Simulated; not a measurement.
# Pb4Cl8, PBE: a self-consistent calculation at fixed positions

Program: an electronic-structure code (development build), plane waves with its own PAW datasets. The cell matches entry 9009195 of the Crystallography Open Database, at 0.998 times its volume per atom.

## Input

Lengths are in Å, energies in eV and positions fractional. Keys for the starting density, mixing and convergence are left out.

```yaml
crystal:
  lattice:
    - [9.022376, 0.0, 0.0]
    - [0.0, 7.601577, 0.0]
    - [0.0, 0.0, 4.52118]
  atoms:
    - { symbol: Pb, position: [0.0956, 0.2617, 0.25] }
    - { symbol: Pb, position: [0.9044, 0.7383, 0.75] }
    - { symbol: Pb, position: [0.5956, 0.2383, 0.75] }
    - { symbol: Pb, position: [0.4044, 0.7617, 0.25] }
    - { symbol: Cl, position: [0.0742, 0.861, 0.25] }
    - { symbol: Cl, position: [0.9258, 0.139, 0.75] }
    - { symbol: Cl, position: [0.5742, 0.639, 0.75] }
    - { symbol: Cl, position: [0.4258, 0.361, 0.25] }
    - { symbol: Cl, position: [0.837, 0.4768, 0.25] }
    - { symbol: Cl, position: [0.163, 0.5232, 0.75] }
    - { symbol: Cl, position: [0.337, 0.0232, 0.75] }
    - { symbol: Cl, position: [0.663, 0.9768, 0.25] }
kpoints:
  mp_grid: { grid: [2, 3, 4], shift: [0.5, 0.0, 0.0] }
magnetization:
  spin_polarized: false
scf:
  occupations: { method: methfessel_paxton, width: 0.0573 }
  lower_state_search: "off"
hamiltonian:
  pseudopotentials: { kind: paw }
  xc: pbe
basis:
  ecutwfc: 420
```

## Result

- Free energy: -56275.3916 eV per cell, -4689.6160 eV per atom (its zero depends on the PAW datasets)
- Energy extrapolated to zero smearing: -56275.3916 eV per cell
- Valence electrons: 112
- k-points at the start of the run: 6
- Spin: not polarised

Electrons near each atom are the smooth valence density's integral over a sphere (radii in Å: Pb 1.40, Cl 1.28). The spheres may overlap, only waves up to 11 Å⁻¹ are summed, and the values aren't ionic charges.

| Atom | Electrons |
|---|---|
| Pb 1 | 11.75 |
| Pb 2 | 11.75 |
| Pb 3 | 11.75 |
| Pb 4 | 11.75 |
| Cl 5 | 6.21 |
| Cl 6 | 6.21 |
| Cl 7 | 6.21 |
| Cl 8 | 6.21 |
| Cl 9 | 6.19 |
| Cl 10 | 6.19 |
| Cl 11 | 6.19 |
| Cl 12 | 6.19 |

Long-wave Fourier components of the smooth valence density, as its integral over the cell times exp(-iG·r), in electrons:

| h k l | d, Å | Re | Im |
|---|---|---|---|
| 1 1 0 | 5.813 | -1.37 | 0.00 |
| 1 -1 0 | 5.813 | -1.37 | 0.00 |
| 2 0 0 | 4.511 | 17.4 | 0.00 |
| 1 0 1 | 4.042 | -13.5 | 0.00 |
| 1 0 -1 | 4.042 | 13.5 | 0.00 |
| 2 1 0 | 3.880 | -20.2 | 0.00 |
| 2 -1 0 | 3.880 | 20.2 | 0.00 |
| 0 2 0 | 3.801 | -21.4 | 0.00 |
| 1 1 1 | 3.569 | -17.8 | 0.00 |
| 1 1 -1 | 3.569 | 17.8 | 0.00 |
| 1 -1 1 | 3.569 | 17.8 | 0.00 |
| 1 -1 -1 | 3.569 | -17.8 | 0.00 |
| 1 2 0 | 3.503 | 6.19 | 0.00 |
| 1 -2 0 | 3.503 | -6.19 | 0.00 |

This state isn't known to be the ground state.
